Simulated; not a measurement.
# O6Ga2Sn2, r2SCAN: a self-consistent calculation at fixed positions

Program: an electronic-structure code (development build), plane waves with its own PAW datasets. The cell is a known structure type with other elements put in, at an estimated volume, with no exact symmetry. It was generated, and needn't be a real material.

## Input

Lengths are in Å, energies in eV and positions fractional. Keys for the starting density, mixing and convergence are left out.

```yaml
crystal:
  lattice:
    - [1.61350993, 2.88236307, 0.01240493]
    - [-1.6949285, 2.92937036, 0.02909951]
    - [-0.06072247, 0.08715497, 12.18245691]
  atoms:
    - { symbol: O, position: [0.332692, 0.304388, 0.084246] }
    - { symbol: O, position: [0.7137, 0.630619, 0.59761] }
    - { symbol: O, position: [0.360234, 0.377862, 0.409436] }
    - { symbol: O, position: [0.528059, 0.710119, 0.906792] }
    - { symbol: O, position: [0.024293, 0.958811, 0.244592] }
    - { symbol: O, position: [0.975351, 0.028502, 0.748776] }
    - { symbol: Ga, position: [0.277801, 0.336377, 0.27945] }
    - { symbol: Ga, position: [0.648094, 0.638014, 0.749764] }
    - { symbol: Sn, position: [0.053655, 0.971965, 0.02925] }
    - { symbol: Sn, position: [0.931912, 0.998301, 0.515961] }
kpoints:
  mp_grid: { grid: [6, 6, 2], shift: [0.5, 0.5, 0.5] }
magnetization:
  spin_polarized: false
scf:
  occupations: { method: fermi_dirac }
  lower_state_search: "off"
hamiltonian:
  pseudopotentials: { kind: paw }
  xc: r2scan
basis:
  ecutwfc: 500
```

## Result

- Free energy: -23066.6449 eV per cell, -2306.6645 eV per atom (its zero depends on the PAW datasets)
- Energy extrapolated to zero smearing: -23066.6063 eV per cell
- Valence electrons: 90
- k-points at the start of the run: 36
- Spin: not polarised

Electrons near each atom are the smooth valence density's integral over a sphere (radii in Å: O 0.95, Ga 1.40, Sn 1.40). The spheres may overlap, only waves up to 11 Å⁻¹ are summed, and the values aren't ionic charges.

| Atom | Electrons |
|---|---|
| O 1 | 5.84 |
| O 2 | 5.86 |
| O 3 | 5.93 |
| O 4 | 5.71 |
| O 5 | 5.77 |
| O 6 | 5.84 |
| Ga 7 | 13.48 |
| Ga 8 | 13.24 |
| Sn 9 | 12.60 |
| Sn 10 | 12.51 |

Long-wave Fourier components of the smooth valence density, as its integral over the cell times exp(-iG·r), in electrons:

| h k l | d, Å | Re | Im |
|---|---|---|---|
| 0 0 1 | 12.181 | -2.13 | -0.33 |
| 0 0 2 | 6.090 | -1.69 | -2.69 |
| 0 0 3 | 4.060 | 4.96 | -3.99 |
| 0 0 4 | 3.045 | 26.3 | -13.9 |
| 0 1 0 | 2.910 | 5.39 | 1.23 |
| 1 1 0 | 2.905 | 9.88 | -0.71 |
| 1 0 0 | 2.840 | 6.09 | -3.11 |
| 0 1 1 | 2.840 | -16.2 | 0.96 |
| 1 1 1 | 2.835 | 24.6 | -2.63 |
| 0 1 -1 | 2.820 | 23.3 | 4.14 |
| 1 1 -1 | 2.817 | -20.8 | -11.0 |
| 1 0 -1 | 2.767 | 22.1 | -2.56 |
| 1 0 1 | 2.765 | -25.6 | -11.7 |
| 0 1 2 | 2.642 | 13.4 | -4.99 |

This state isn't known to be the ground state.
